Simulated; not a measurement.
# EuP2Mn2, r2SCAN +U: a self-consistent calculation at fixed positions

Program: an electronic-structure code (development build), plane waves with its own PAW datasets. The cell is strained, with displaced atoms. It was generated, and needn't be a real material.

## Input

Lengths are in Å, energies in eV and positions fractional. Keys for the starting density, mixing and convergence are left out.

```yaml
crystal:
  lattice:
    - [1.982809, 3.545149, 0.055893]
    - [-1.996775, 3.553212, -0.000545]
    - [0.09582, 0.054254, 6.836786]
  atoms:
    - { symbol: Eu, position: [0.003075, 0.998778, 0.999529] }
    - { symbol: P, position: [0.336815, 0.320932, 0.268455] }
    - { symbol: P, position: [0.6804, 0.668068, 0.734642] }
    - { symbol: Mn, position: [0.33381, 0.329791, 0.621018] }
    - { symbol: Mn, position: [0.671074, 0.673013, 0.367241] }
kpoints:
  mp_grid: { grid: [5, 5, 3], shift: [0.0, 0.0, 0.0] }
magnetization:
  spin_polarized: true
scf:
  occupations: { method: tetrahedron }
hamiltonian:
  pseudopotentials: { kind: paw }
  xc: r2scan
  hubbard:
    projectors: all-electron-ortho-atomic
    sites:
      - { species: Eu, l: f, u: 3.51, j: 0.7 }
      - { species: Mn, l: d, u: 5.32, j: 0.57 }
basis:
  ecutwfc: 500
```

## Result

- Free energy: -18108.5356 eV per cell, -3621.7071 eV per atom (its zero depends on the PAW datasets)
- Valence electrons: 57
- k-points at the start of the run: 38
- Spin: collinear
- Total spin moment of the cell: about -7.0 μB

Electrons near each atom are the smooth valence density's integral over a sphere (radii in Å: Eu 1.40, P 1.39, Mn 1.40). The spheres may overlap, only waves up to 11 Å⁻¹ are summed, and the values aren't ionic charges. The spin moments are the program's own, from other spheres that don't overlap.

| Atom | Electrons | Spin moment, μB |
|---|---|---|
| Eu 1 | 14.92 | -6.83 |
| P 2 | 4.94 | 0.01 |
| P 3 | 4.88 | 0.05 |
| Mn 4 | 14.26 | -4.22 |
| Mn 5 | 14.26 | 4.22 |

Long-wave Fourier components of the smooth valence density, as its integral over the cell times exp(-iG·r), in electrons:

| h k l | d, Å | Re | Im |
|---|---|---|---|
| 0 0 1 | 6.834 | -5.16 | -0.66 |
| 1 1 0 | 3.549 | -3.85 | 0.22 |
| 0 1 0 | 3.477 | -1.82 | 0.10 |
| 1 0 0 | 3.464 | -2.24 | 0.09 |
| 0 0 2 | 3.417 | 5.63 | 0.11 |
| 1 1 1 | 3.170 | 9.16 | -0.27 |
| 1 0 1 | 3.131 | 27.1 | 0.50 |
| 1 1 -1 | 3.129 | 27.6 | -1.39 |
| 0 1 -1 | 3.120 | 7.64 | 0.52 |
| 0 1 1 | 3.078 | 26.8 | 0.59 |
| 1 0 -1 | 3.050 | 7.67 | -0.07 |
| 1 1 2 | 2.481 | 24.5 | 0.68 |
| 1 0 2 | 2.473 | -6.09 | -1.13 |
| 0 1 -2 | 2.458 | 24.6 | -1.28 |

This state isn't known to be the ground state.
